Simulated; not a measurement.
# F6KRb2Bi, a composed functional: a self-consistent calculation at fixed positions

Program: an electronic-structure code (development build), plane waves with its own PAW datasets. The cell is a slab in vacuum. It was generated, and needn't be a real material.

## Input

Lengths are in Å, energies in eV and positions fractional. Keys for the starting density, mixing and convergence are left out.

```yaml
crystal:
  lattice:
    - [6.419548, 0.0, 0.0]
    - [3.209869, 5.541086, 0.0]
    - [0.0, 0.0, 17.457529]
  atoms:
    - { symbol: F, position: [0.06776, 0.517333, 0.254123] }
    - { symbol: F, position: [0.513921, 0.058497, 0.260425] }
    - { symbol: F, position: [0.380214, 0.882248, 0.114665] }
    - { symbol: F, position: [0.86879, 0.403098, 0.11085] }
    - { symbol: F, position: [0.341539, 0.38566, 0.123093] }
    - { symbol: F, position: [0.063208, 0.075746, 0.250797] }
    - { symbol: K, position: [0.570489, 0.517462, 0.031933] }
    - { symbol: Rb, position: [0.52966, 0.526534, 0.263707] }
    - { symbol: Rb, position: [0.834129, 0.896757, 0.117538] }
    - { symbol: Bi, position: [0.22469, 0.224242, 0.190016] }
kpoints:
  mp_grid: { grid: [3, 3, 1], shift: [0.0, 0.0, 0.0] }
magnetization:
  spin_polarized: false
scf:
  occupations: { method: fermi_dirac }
  lower_state_search: "off"
hamiltonian:
  pseudopotentials: { kind: paw }
  xc: { exchange: pbe, correlation: pbe }
basis:
  ecutwfc: 420
```

## Result

- Free energy: -25324.9008 eV per cell, -2532.4901 eV per atom (its zero depends on the PAW datasets)
- Energy extrapolated to zero smearing: -25324.8974 eV per cell
- Valence electrons: 84
- k-points at the start of the run: 5
- Spin: not polarised

Electrons near each atom are the smooth valence density's integral over a sphere (radii in Å: F 0.96, K 1.40, Rb 1.40, Bi 1.40). The spheres may overlap, only waves up to 11 Å⁻¹ are summed, and the values aren't ionic charges.

| Atom | Electrons |
|---|---|
| F 1 | 6.75 |
| F 2 | 6.73 |
| F 3 | 6.69 |
| F 4 | 6.71 |
| F 5 | 6.80 |
| F 6 | 6.74 |
| K 7 | 7.97 |
| Rb 8 | 7.43 |
| Rb 9 | 7.43 |
| Bi 10 | 13.35 |

Long-wave Fourier components of the smooth valence density, as its integral over the cell times exp(-iG·r), in electrons:

| h k l | d, Å | Re | Im |
|---|---|---|---|
| 0 0 1 | 17.457 | 34.5 | -65.0 |
| 0 0 2 | 8.729 | -27.9 | -38.4 |
| 0 0 3 | 5.819 | -17.0 | 5.52 |
| 1 1 0 | 5.555 | -9.40 | -8.76 |
| 1 0 0 | 5.555 | -6.20 | -11.5 |
| 0 1 0 | 5.541 | -6.48 | -14.1 |
| 1 1 1 | 5.293 | -5.35 | 6.59 |
| 1 1 -1 | 5.293 | 4.38 | -18.0 |
| 1 0 1 | 5.293 | -18.6 | 0.23 |
| 1 0 -1 | 5.293 | 8.24 | -1.79 |
| 0 1 1 | 5.281 | -20.0 | -2.32 |
| 0 1 -1 | 5.281 | 7.71 | -3.91 |
| 1 1 2 | 4.686 | 9.64 | 6.71 |
| 1 1 -2 | 4.686 | 18.2 | -8.97 |

This state isn't known to be the ground state.
